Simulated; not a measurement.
# Ag2Te4Sb4, r2SCAN with spin-orbit coupling: a self-consistent calculation at fixed positions

Program: an electronic-structure code (development build), plane waves with its own PAW datasets. The cell is a known structure type with other elements put in, then strained and with its atoms displaced. It was generated, and needn't be a real material.

## Input

Lengths are in Å, energies in eV and positions fractional. Keys for the starting density, mixing and convergence are left out.

```yaml
crystal:
  lattice:
    - [4.27177, -0.038245, 0.049089]
    - [-2.169006, 3.692012, -0.042798]
    - [0.196631, -0.084429, 16.8111]
  atoms:
    - { symbol: Ag, position: [0.389758, 0.681442, 0.247551] }
    - { symbol: Ag, position: [0.687004, 0.318204, 0.745108] }
    - { symbol: Te, position: [0.375527, 0.671897, 0.585379] }
    - { symbol: Te, position: [0.697334, 0.378128, 0.088716] }
    - { symbol: Te, position: [0.346126, 0.675001, 0.912569] }
    - { symbol: Te, position: [0.681269, 0.372555, 0.411094] }
    - { symbol: Sb, position: [0.996772, 0.99534, 0.173709] }
    - { symbol: Sb, position: [0.979872, 0.034087, 0.667841] }
    - { symbol: Sb, position: [0.970732, 0.025326, 0.338841] }
    - { symbol: Sb, position: [0.987928, 0.01552, 0.849095] }
kpoints:
  mp_grid: { grid: [5, 5, 1], shift: [0.0, 0.0, 0.0] }
magnetization:
  noncollinear: true
  spin_orbit: true
scf:
  occupations: { method: gaussian, width: 0.1119 }
hamiltonian:
  pseudopotentials: { kind: paw_fr }
  xc: r2scan
basis:
  ecutwfc: 500
```

## Result

- Free energy: -69072.6843 eV per cell, -6907.2684 eV per atom (its zero depends on the PAW datasets)
- Energy extrapolated to zero smearing: -69072.6749 eV per cell
- Valence electrons: 162
- k-points at the start of the run: 13
- Spin: spinor wavefunctions, with every site's spin moment under 0.01 μB

Electrons near each atom are the smooth valence density's integral over a sphere (radii in Å: Ag 1.40, Te 1.40, Sb 1.40). The spheres may overlap, only waves up to 11 Å⁻¹ are summed, and the values aren't ionic charges.

| Atom | Electrons |
|---|---|
| Ag 1 | 18.32 |
| Ag 2 | 18.24 |
| Te 3 | 14.19 |
| Te 4 | 14.17 |
| Te 5 | 14.28 |
| Te 6 | 14.23 |
| Sb 7 | 13.31 |
| Sb 8 | 13.30 |
| Sb 9 | 13.32 |
| Sb 10 | 13.30 |

Long-wave Fourier components of the smooth valence density, as its integral over the cell times exp(-iG·r), in electrons:

| h k l | d, Å | Re | Im |
|---|---|---|---|
| 0 0 1 | 16.807 | -0.08 | -1.19 |
| 0 0 2 | 8.404 | -34.5 | 0.81 |
| 0 0 3 | 5.602 | 0.90 | 3.86 |
| 0 0 4 | 4.202 | -22.0 | 7.08 |
| 1 -1 0 | 3.721 | 9.38 | 11.9 |
| 0 1 0 | 3.672 | 3.00 | -0.55 |
| 1 0 0 | 3.663 | 2.04 | 11.8 |
| 1 -1 1 | 3.652 | 0.41 | -9.00 |
| 1 -1 -1 | 3.614 | -3.03 | 3.96 |
| 0 1 -1 | 3.595 | -8.89 | -0.02 |
| 1 0 1 | 3.591 | -0.38 | -0.17 |
| 0 1 1 | 3.580 | 9.69 | 4.62 |
| 1 0 -1 | 3.568 | 5.44 | -4.39 |
| 1 -1 2 | 3.434 | -13.1 | -5.38 |

This state isn't known to be the ground state.
